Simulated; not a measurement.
# Sc2F6AlAsO4, PBE: a self-consistent calculation at fixed positions

Program: an electronic-structure code (development build), plane waves with its own PAW datasets. The cell is a stack of two films. It was generated, and needn't be a real material.

## Input

Lengths are in Å, energies in eV and positions fractional. Keys for the starting density, mixing and convergence are left out.

```yaml
crystal:
  lattice:
    - [4.919691, 0.049608, 0.048907]
    - [-2.454908, -4.444799, 0.072363]
    - [0.086469, -0.188175, 8.78285]
  atoms:
    - { symbol: Sc, position: [0.630164, 0.382913, 0.314895] }
    - { symbol: Sc, position: [0.963279, 0.048291, 0.047547] }
    - { symbol: F, position: [0.587632, 0.092583, 0.457595] }
    - { symbol: F, position: [0.234606, 0.182486, 0.237036] }
    - { symbol: F, position: [0.759737, 0.240819, 0.128353] }
    - { symbol: F, position: [0.721365, 0.739535, 0.174543] }
    - { symbol: F, position: [0.053632, 0.603974, 0.398121] }
    - { symbol: F, position: [0.542164, 0.555342, 0.508587] }
    - { symbol: Al, position: [0.526243, 0.43262, 0.708979] }
    - { symbol: As, position: [0.863576, 0.076137, 0.618253] }
    - { symbol: O, position: [0.79362, 0.702527, 0.842944] }
    - { symbol: O, position: [0.110404, 0.349282, 0.767025] }
    - { symbol: O, position: [0.406055, 0.986059, 0.666982] }
    - { symbol: O, position: [0.425581, 0.976541, 0.941313] }
kpoints:
  mp_grid: { grid: [4, 4, 2], shift: [0.0, 0.5, 0.5] }
magnetization:
  spin_polarized: false
scf:
  occupations: { method: fermi_dirac, width: 0.1183 }
  lower_state_search: "off"
hamiltonian:
  pseudopotentials: { kind: paw }
  xc: pbe
basis:
  ecutwfc: 420
```

## Result

- Free energy: -16789.2773 eV per cell, -1199.2341 eV per atom (its zero depends on the PAW datasets)
- Energy extrapolated to zero smearing: -16789.1403 eV per cell
- Valence electrons: 106
- k-points at the start of the run: 16
- Spin: not polarised

Electrons near each atom are the smooth valence density's integral over a sphere (radii in Å: Sc 1.40, F 0.96, Al 1.40, As 1.40, O 0.95). The spheres may overlap, only waves up to 11 Å⁻¹ are summed, and the values aren't ionic charges.

| Atom | Electrons |
|---|---|
| Sc 1 | 10.73 |
| Sc 2 | 10.27 |
| F 3 | 6.80 |
| F 4 | 6.79 |
| F 5 | 6.79 |
| F 6 | 6.83 |
| F 7 | 6.69 |
| F 8 | 6.77 |
| Al 9 | 2.93 |
| As 10 | 13.98 |
| O 11 | 5.53 |
| O 12 | 5.63 |
| O 13 | 5.41 |
| O 14 | 5.26 |

Long-wave Fourier components of the smooth valence density, as its integral over the cell times exp(-iG·r), in electrons:

| h k l | d, Å | Re | Im |
|---|---|---|---|
| 0 0 1 | 8.775 | -9.42 | -5.78 |
| 0 1 0 | 4.417 | 13.7 | -14.7 |
| 0 0 2 | 4.388 | -1.68 | -9.58 |
| 1 -1 0 | 4.315 | 5.74 | 2.93 |
| 1 0 0 | 4.280 | -0.03 | 22.0 |
| 0 1 1 | 4.016 | 2.52 | 12.7 |
| 1 0 1 | 3.907 | 13.9 | 2.52 |
| 1 -1 -1 | 3.878 | 22.3 | 1.56 |
| 0 1 -1 | 3.878 | 13.1 | -6.96 |
| 1 -1 1 | 3.867 | -7.23 | -3.14 |
| 1 0 -1 | 3.790 | 3.38 | -5.82 |
| 0 1 2 | 3.183 | -0.20 | -14.7 |
| 1 0 2 | 3.124 | 6.51 | -2.00 |
| 1 -1 -2 | 3.082 | -26.9 | 15.7 |

This state isn't known to be the ground state.
